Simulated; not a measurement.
# CsO10Ba2Nb3, r2SCAN: a self-consistent calculation at fixed positions

Program: an electronic-structure code (development build), plane waves with its own PAW datasets. The cell is strained, with displaced atoms. It was generated, and needn't be a real material.

## Input

Lengths are in Å, energies in eV and positions fractional. Keys for the starting density, mixing and convergence are left out.

```yaml
crystal:
  lattice:
    - [4.022986, -0.085479, 0.028621]
    - [-0.085479, 4.106994, -0.027897]
    - [0.112129, -0.109293, 15.649196]
  atoms:
    - { symbol: Cs, position: [0.493002, 0.512529, 0.502153] }
    - { symbol: O, position: [0.985613, 0.999735, 0.400196] }
    - { symbol: O, position: [0.995914, 0.986618, 0.596857] }
    - { symbol: O, position: [0.993716, 0.48841, 0.267781] }
    - { symbol: O, position: [0.481655, 0.012214, 0.264406] }
    - { symbol: O, position: [0.996218, 0.486038, 0.731606] }
    - { symbol: O, position: [0.495167, 0.999462, 0.73082] }
    - { symbol: Ba, position: [0.499, 0.498356, 0.143796] }
    - { symbol: Ba, position: [0.495853, 0.493923, 0.855072] }
    - { symbol: Nb, position: [0.999419, 0.989986, 0.288764] }
    - { symbol: Nb, position: [0.00125, 0.013114, 0.711607] }
    - { symbol: O, position: [0.990268, 0.00735, 0.12216] }
    - { symbol: O, position: [0.003744, 0.001241, 0.8758] }
    - { symbol: O, position: [0.008428, 0.489825, 0.004787] }
    - { symbol: O, position: [0.503701, 0.994627, 0.996652] }
    - { symbol: Nb, position: [0.001064, 0.018238, 0.999513] }
kpoints:
  mp_grid: { grid: [5, 5, 2], shift: [0.5, 0.5, 0.5] }
magnetization:
  spin_polarized: false
scf:
  occupations: { method: gaussian, width: 0.017 }
  lower_state_search: "off"
hamiltonian:
  pseudopotentials: { kind: paw }
  xc: r2scan
basis:
  ecutwfc: 500
```

## Result

- Free energy: -37013.8833 eV per cell, -2313.3677 eV per atom (its zero depends on the PAW datasets)
- Energy extrapolated to zero smearing: -37013.8833 eV per cell
- Valence electrons: 128
- k-points at the start of the run: 25
- Spin: not polarised

Electrons near each atom are the smooth valence density's integral over a sphere (radii in Å: Cs 1.40, O 0.95, Ba 1.40, Nb 1.40). The spheres may overlap, only waves up to 11 Å⁻¹ are summed, and the values aren't ionic charges.

| Atom | Electrons |
|---|---|
| Cs 1 | 6.68 |
| O 2 | 5.75 |
| O 3 | 5.70 |
| O 4 | 5.73 |
| O 5 | 5.76 |
| O 6 | 5.74 |
| O 7 | 5.76 |
| Ba 8 | 7.39 |
| Ba 9 | 7.38 |
| Nb 10 | 11.96 |
| Nb 11 | 11.86 |
| O 12 | 5.74 |
| O 13 | 5.74 |
| O 14 | 5.77 |
| O 15 | 5.79 |
| Nb 16 | 12.04 |

Long-wave Fourier components of the smooth valence density, as the integral over the cell of the density times exp(-iG·r), in electrons:

| h k l | d, Å | Re | Im |
|---|---|---|---|
| 0 0 1 | 15.647 | 17.8 | 0.08 |
| 0 0 2 | 7.824 | -12.3 | -0.55 |
| 0 0 3 | 5.216 | 18.7 | 0.15 |
| 0 1 0 | 4.104 | 31.2 | -2.31 |
| 1 0 0 | 4.020 | 31.2 | -0.28 |
| 0 1 -1 | 3.983 | 1.09 | -2.26 |
| 0 1 1 | 3.957 | 2.23 | -1.85 |
| 0 0 4 | 3.912 | 23.7 | -0.45 |
| 1 0 1 | 3.907 | 1.80 | -0.76 |
| 1 0 -1 | 3.881 | 1.19 | -0.06 |
| 0 1 -2 | 3.654 | -4.22 | 0.20 |
| 0 1 2 | 3.615 | -4.48 | 1.31 |
| 1 0 2 | 3.596 | -4.08 | 0.33 |
| 1 0 -2 | 3.556 | -4.40 | 0.31 |

This state isn't known to be the ground state.
